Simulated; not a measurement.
# BiP3, PBE: a self-consistent calculation at fixed positions

Program: an electronic-structure code (development build), plane waves with its own PAW datasets. The cell is a known structure type with other elements put in, at an estimated volume. It was generated, and needn't be a real material.

## Input

Lengths are in Å, energies in eV and positions fractional. Keys for the starting density, mixing and convergence are left out.

```yaml
crystal:
  lattice:
    - [0.0, 3.150407, 3.150407]
    - [3.150407, 0.0, 3.150407]
    - [3.150407, 3.150407, 0.0]
  atoms:
    - { symbol: Bi, position: [0.0, 0.0, 0.0] }
    - { symbol: P, position: [0.5, 0.5, 0.5] }
    - { symbol: P, position: [0.25, 0.25, 0.25] }
    - { symbol: P, position: [0.75, 0.75, 0.75] }
kpoints:
  mp_grid: { grid: [5, 5, 5], shift: [0.0, 0.0, 0.0] }
magnetization:
  spin_polarized: false
scf:
  occupations: { method: fermi_dirac }
  lower_state_search: "off"
hamiltonian:
  pseudopotentials: { kind: paw }
  xc: pbe
basis:
  ecutwfc: 420
```

## Result

- Free energy: -14659.8119 eV per cell, -3664.9530 eV per atom (its zero depends on the PAW datasets)
- Energy extrapolated to zero smearing: -14659.7691 eV per cell
- Valence electrons: 30
- k-points at the start of the run: 10
- Spin: not polarised

Electrons near each atom are the smooth valence density's integral over a sphere (radii in Å: Bi 1.40, P 1.39). The spheres may overlap, only waves up to 11 Å⁻¹ are summed, and the values aren't ionic charges.

| Atom | Electrons |
|---|---|
| Bi 1 | 13.04 |
| P 2 | 4.40 |
| P 3 | 4.60 |
| P 4 | 4.60 |

Long-wave Fourier components of the smooth valence density, as its integral over the cell times exp(-iG·r), in electrons:

| h k l | d, Å | Re | Im |
|---|---|---|---|
| 0 1 0 | 3.638 | 6.97 | 0.00 |
| 1 0 0 | 3.638 | 6.97 | 0.00 |
| 0 0 1 | 3.638 | 6.97 | 0.00 |
| 1 1 1 | 3.638 | 6.97 | 0.00 |
| 0 1 1 | 3.150 | 6.28 | 0.00 |
| 1 0 1 | 3.150 | 6.28 | 0.00 |
| 1 1 0 | 3.150 | 6.28 | 0.00 |
| 1 -1 0 | 2.228 | 7.19 | 0.00 |
| 0 1 -1 | 2.228 | 7.19 | 0.00 |
| 1 0 -1 | 2.228 | 7.19 | 0.00 |
| 1 2 1 | 2.228 | 7.19 | 0.00 |
| 2 1 1 | 2.228 | 7.19 | 0.00 |
| 1 1 2 | 2.228 | 7.19 | 0.00 |
| 0 1 2 | 1.900 | 3.80 | 0.00 |

This state isn't known to be the ground state.
